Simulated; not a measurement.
# S4Sn4, r2SCAN: a self-consistent calculation at fixed positions

Program: an electronic-structure code (development build), plane waves with its own PAW datasets. The cell matches entry 1527226 of the Crystallography Open Database, at 0.964 times its volume per atom.

## Input

Lengths are in Å, energies in eV and positions fractional. Keys for the starting density, mixing and convergence are left out.

```yaml
crystal:
  lattice:
    - [4.15882652, 0.0, 0.0]
    - [0.0, 11.26143049, 0.0]
    - [0.0, 0.0, 4.04127299]
  atoms:
    - { symbol: S, position: [0.481, 0.8499, 0.25] }
    - { symbol: S, position: [0.519, 0.1501, 0.75] }
    - { symbol: S, position: [0.981, 0.6501, 0.75] }
    - { symbol: S, position: [0.019, 0.3499, 0.25] }
    - { symbol: Sn, position: [0.0765, 0.1232, 0.25] }
    - { symbol: Sn, position: [0.9235, 0.8768, 0.75] }
    - { symbol: Sn, position: [0.5765, 0.3768, 0.75] }
    - { symbol: Sn, position: [0.4235, 0.6232, 0.25] }
kpoints:
  mp_grid: { grid: [4, 2, 5], shift: [0.0, 0.5, 0.0] }
magnetization:
  spin_polarized: false
scf:
  occupations: { method: fermi_dirac }
  lower_state_search: "off"
hamiltonian:
  pseudopotentials: { kind: paw }
  xc: r2scan
basis:
  ecutwfc: 500
```

## Result

- Free energy: -27781.5816 eV per cell, -3472.6977 eV per atom (its zero depends on the PAW datasets)
- Energy extrapolated to zero smearing: -27781.5815 eV per cell
- Valence electrons: 80
- k-points at the start of the run: 9
- Spin: not polarised

Electrons near each atom are the smooth valence density's integral over a sphere (radii in Å: S 1.32, Sn 1.40). The spheres may overlap, only waves up to 11 Å⁻¹ are summed, and the values aren't ionic charges.

| Atom | Electrons |
|---|---|
| S 1 | 5.33 |
| S 2 | 5.33 |
| S 3 | 5.33 |
| S 4 | 5.33 |
| Sn 5 | 12.07 |
| Sn 6 | 12.07 |
| Sn 7 | 12.07 |
| Sn 8 | 12.07 |

Long-wave Fourier components of the smooth valence density, as its integral over the cell times exp(-iG·r), in electrons:

| h k l | d, Å | Re | Im |
|---|---|---|---|
| 0 2 0 | 5.631 | -4.73 | 0.00 |
| 1 1 0 | 3.901 | 16.2 | 0.00 |
| 1 -1 0 | 3.901 | 16.2 | 0.00 |
| 1 2 0 | 3.345 | -14.8 | 0.00 |
| 1 -2 0 | 3.345 | 14.8 | 0.00 |
| 0 2 1 | 3.283 | -23.2 | 0.00 |
| 0 2 -1 | 3.283 | 23.2 | 0.00 |
| 1 0 1 | 2.898 | -15.6 | 0.00 |
| 1 0 -1 | 2.898 | 15.6 | 0.00 |
| 0 4 0 | 2.815 | -37.9 | 0.00 |
| 1 1 1 | 2.807 | -26.6 | 0.00 |
| 1 1 -1 | 2.807 | 26.6 | 0.00 |
| 1 -1 1 | 2.807 | 26.6 | 0.00 |
| 1 -1 -1 | 2.807 | -26.6 | 0.00 |

This state isn't known to be the ground state.
